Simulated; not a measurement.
# Cl4PtK2, PBE: a self-consistent calculation at fixed positions

Program: an electronic-structure code (development build), plane waves with its own PAW datasets. The cell is disordered. It was generated, and needn't be a real material.

## Input

Lengths are in Å, energies in eV and positions fractional. Keys for the starting density, mixing and convergence are left out.

```yaml
crystal:
  lattice:
    - [5.965676, 0.082305, -0.69473]
    - [-0.060629, 5.447396, -1.314935]
    - [-0.031164, 0.73694, 6.644115]
  atoms:
    - { symbol: Cl, position: [0.682404, 0.314458, 0.528205] }
    - { symbol: Cl, position: [0.729927, 0.044826, 0.823851] }
    - { symbol: Cl, position: [0.612562, 0.603937, 0.855584] }
    - { symbol: Cl, position: [0.096963, 0.015757, 0.065115] }
    - { symbol: Pt, position: [0.531789, 0.921534, 0.23439] }
    - { symbol: K, position: [0.000422, 0.549178, 0.243513] }
    - { symbol: K, position: [0.206967, 0.111018, 0.632206] }
kpoints:
  mp_grid: { grid: [3, 3, 3], shift: [0.0, 0.0, 0.0] }
magnetization:
  spin_polarized: false
scf:
  occupations: { method: fermi_dirac }
  lower_state_search: "off"
hamiltonian:
  pseudopotentials: { kind: paw }
  xc: pbe
basis:
  ecutwfc: 420
```

## Result

- Free energy: -19918.9408 eV per cell, -2845.5630 eV per atom (its zero depends on the PAW datasets)
- Energy extrapolated to zero smearing: -19918.8321 eV per cell
- Valence electrons: 64
- k-points at the start of the run: 14
- Spin: not polarised

Electrons near each atom are the smooth valence density's integral over a sphere (radii in Å: Cl 1.28, Pt 1.40, K 1.40). The spheres may overlap, only waves up to 11 Å⁻¹ are summed, and the values aren't ionic charges.

| Atom | Electrons |
|---|---|
| Cl 1 | 6.11 |
| Cl 2 | 6.09 |
| Cl 3 | 6.08 |
| Cl 4 | 6.13 |
| Pt 5 | 16.53 |
| K 6 | 7.81 |
| K 7 | 7.80 |

Long-wave Fourier components of the smooth valence density, as its integral over the cell times exp(-iG·r), in electrons:

| h k l | d, Å | Re | Im |
|---|---|---|---|
| 0 0 1 | 6.587 | 2.97 | -9.12 |
| 1 0 0 | 5.964 | -9.02 | 7.81 |
| 0 1 0 | 5.559 | 16.7 | 0.84 |
| 1 0 -1 | 4.699 | 3.02 | -1.32 |
| 0 1 -1 | 4.533 | -7.29 | 12.8 |
| 1 0 1 | 4.187 | -0.63 | 4.26 |
| 1 1 0 | 4.097 | -11.2 | -10.9 |
| 1 -1 0 | 4.036 | -7.28 | 1.35 |
| 0 1 1 | 4.011 | 14.2 | 5.04 |
| 1 1 -1 | 3.780 | -0.50 | -17.0 |
| 1 -1 1 | 3.459 | 8.48 | 23.5 |
| 1 -1 -1 | 3.424 | -1.26 | -12.5 |
| 0 0 2 | 3.294 | -14.4 | -5.39 |
| 1 1 1 | 3.241 | 0.32 | 15.3 |

This state isn't known to be the ground state.
